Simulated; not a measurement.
# As2CaAl2, r2SCAN: a self-consistent calculation at fixed positions

Program: an electronic-structure code (development build), plane waves with its own PAW datasets. The cell is a known structure type with other elements put in, then strained and with its atoms displaced. It was generated, and needn't be a real material.

## Input

Lengths are in Å, energies in eV and positions fractional. Keys for the starting density, mixing and convergence are left out.

```yaml
crystal:
  lattice:
    - [3.946155, -0.018784, -0.03176]
    - [-1.989345, 3.570536, -0.01959]
    - [-0.053493, -0.068985, 7.0384]
  atoms:
    - { symbol: As, position: [0.327874, 0.702738, 0.257725] }
    - { symbol: As, position: [0.610713, 0.309748, 0.736633] }
    - { symbol: Ca, position: [0.994484, 0.983503, 0.975978] }
    - { symbol: Al, position: [0.323411, 0.696136, 0.617403] }
    - { symbol: Al, position: [0.628795, 0.307006, 0.37305] }
kpoints:
  mp_grid: { grid: [5, 5, 3], shift: [0.5, 0.0, 0.5] }
magnetization:
  spin_polarized: false
scf:
  occupations: { method: cold, width: 0.0109 }
  lower_state_search: "off"
hamiltonian:
  pseudopotentials: { kind: paw }
  xc: r2scan
basis:
  ecutwfc: 500
```

## Result

- Free energy: -12633.2550 eV per cell, -2526.6510 eV per atom (its zero depends on the PAW datasets)
- Energy extrapolated to zero smearing: -12633.2550 eV per cell
- Valence electrons: 46
- k-points at the start of the run: 38
- Spin: not polarised

Electrons near each atom are the smooth valence density's integral over a sphere (radii in Å: As 1.40, Ca 1.40, Al 1.40). The spheres may overlap, only waves up to 11 Å⁻¹ are summed, and the values aren't ionic charges.

| Atom | Electrons |
|---|---|
| As 1 | 14.41 |
| As 2 | 14.45 |
| Ca 3 | 8.55 |
| Al 4 | 2.31 |
| Al 5 | 2.31 |

Long-wave Fourier components of the smooth valence density, as the integral over the cell of the density times exp(-iG·r), in electrons:

| h k l | d, Å | Re | Im |
|---|---|---|---|
| 0 0 1 | 7.037 | 3.59 | 1.20 |
| 0 1 0 | 3.561 | -1.57 | 0.97 |
| 0 0 2 | 3.518 | -15.9 | 1.14 |
| 1 -1 0 | 3.465 | -5.96 | -3.27 |
| 1 0 0 | 3.437 | -8.31 | -2.59 |
| 0 1 -1 | 3.203 | -12.4 | 0.79 |
| 0 1 1 | 3.152 | 25.2 | 1.04 |
| 1 0 -1 | 3.117 | 22.2 | 2.23 |
| 1 -1 -1 | 3.114 | -9.78 | -4.74 |
| 1 -1 1 | 3.104 | 23.3 | 4.95 |
| 1 0 1 | 3.061 | -8.10 | -1.92 |
| 0 1 -2 | 2.528 | 12.5 | -1.55 |
| 1 0 -2 | 2.488 | 13.7 | 0.25 |
| 0 1 2 | 2.478 | 7.99 | 1.81 |

This state isn't known to be the ground state.
